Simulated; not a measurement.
# HgS4K, PBE: a self-consistent calculation at fixed positions

Program: an electronic-structure code (development build), plane waves with its own PAW datasets. The cell is a known structure type with other elements put in, at an estimated volume. It was generated, and needn't be a real material.

## Input

Lengths are in Å, energies in eV and positions fractional. Keys for the starting density, mixing and convergence are left out.

```yaml
crystal:
  lattice:
    - [0.0, 0.0, 4.510298]
    - [5.97901, -5.97901, 2.255149]
    - [5.97901, 5.97901, -2.255149]
  atoms:
    - { symbol: Hg, position: [0.0, 0.0, 0.0] }
    - { symbol: S, position: [0.424, 0.014, 0.282] }
    - { symbol: S, position: [0.562, 0.282, 0.986] }
    - { symbol: S, position: [0.156, 0.986, 0.718] }
    - { symbol: S, position: [0.858, 0.718, 0.014] }
    - { symbol: K, position: [0.75, 0.5, 0.5] }
kpoints:
  mp_grid: { grid: [4, 2, 2], shift: [0.5, 0.5, 0.5] }
magnetization:
  spin_polarized: false
scf:
  occupations: { method: fermi_dirac, width: 0.0514 }
  lower_state_search: "off"
hamiltonian:
  pseudopotentials: { kind: paw }
  xc: pbe
basis:
  ecutwfc: 420
```

## Result

- Free energy: -18952.9458 eV per cell, -3158.8243 eV per atom (its zero depends on the PAW datasets)
- Energy extrapolated to zero smearing: -18952.8305 eV per cell
- Valence electrons: 53
- k-points at the start of the run: 8
- Spin: not polarised

Electrons near each atom are the smooth valence density's integral over a sphere (radii in Å: Hg 1.40, S 1.32, K 1.40). The spheres may overlap, only waves up to 11 Å⁻¹ are summed, and the values aren't ionic charges.

| Atom | Electrons |
|---|---|
| Hg 1 | 18.38 |
| S 2 | 4.85 |
| S 3 | 4.85 |
| S 4 | 4.85 |
| S 5 | 4.85 |
| K 6 | 7.74 |

Long-wave Fourier components of the smooth valence density, as its integral over the cell times exp(-iG·r), in electrons:

| h k l | d, Å | Re | Im |
|---|---|---|---|
| 0 0 1 | 8.456 | 19.6 | 0.00 |
| 0 1 0 | 8.456 | 19.6 | 0.00 |
| 0 1 1 | 5.979 | 20.5 | 0.00 |
| 0 1 -1 | 5.979 | 20.5 | 0.00 |
| 0 0 2 | 4.228 | 22.1 | 0.00 |
| 0 2 0 | 4.228 | 22.1 | 0.00 |
| 1 0 0 | 4.220 | 12.9 | 5.84 |
| 1 0 -1 | 4.220 | 12.9 | -5.84 |
| 1 1 0 | 4.220 | 12.9 | -5.84 |
| 1 1 -1 | 4.220 | 12.9 | 5.84 |
| 0 1 2 | 3.781 | 2.24 | 0.00 |
| 0 1 -2 | 3.781 | -0.62 | 0.00 |
| 0 2 1 | 3.781 | -0.62 | 0.00 |
| 0 2 -1 | 3.781 | 2.24 | 0.00 |

This state isn't known to be the ground state.
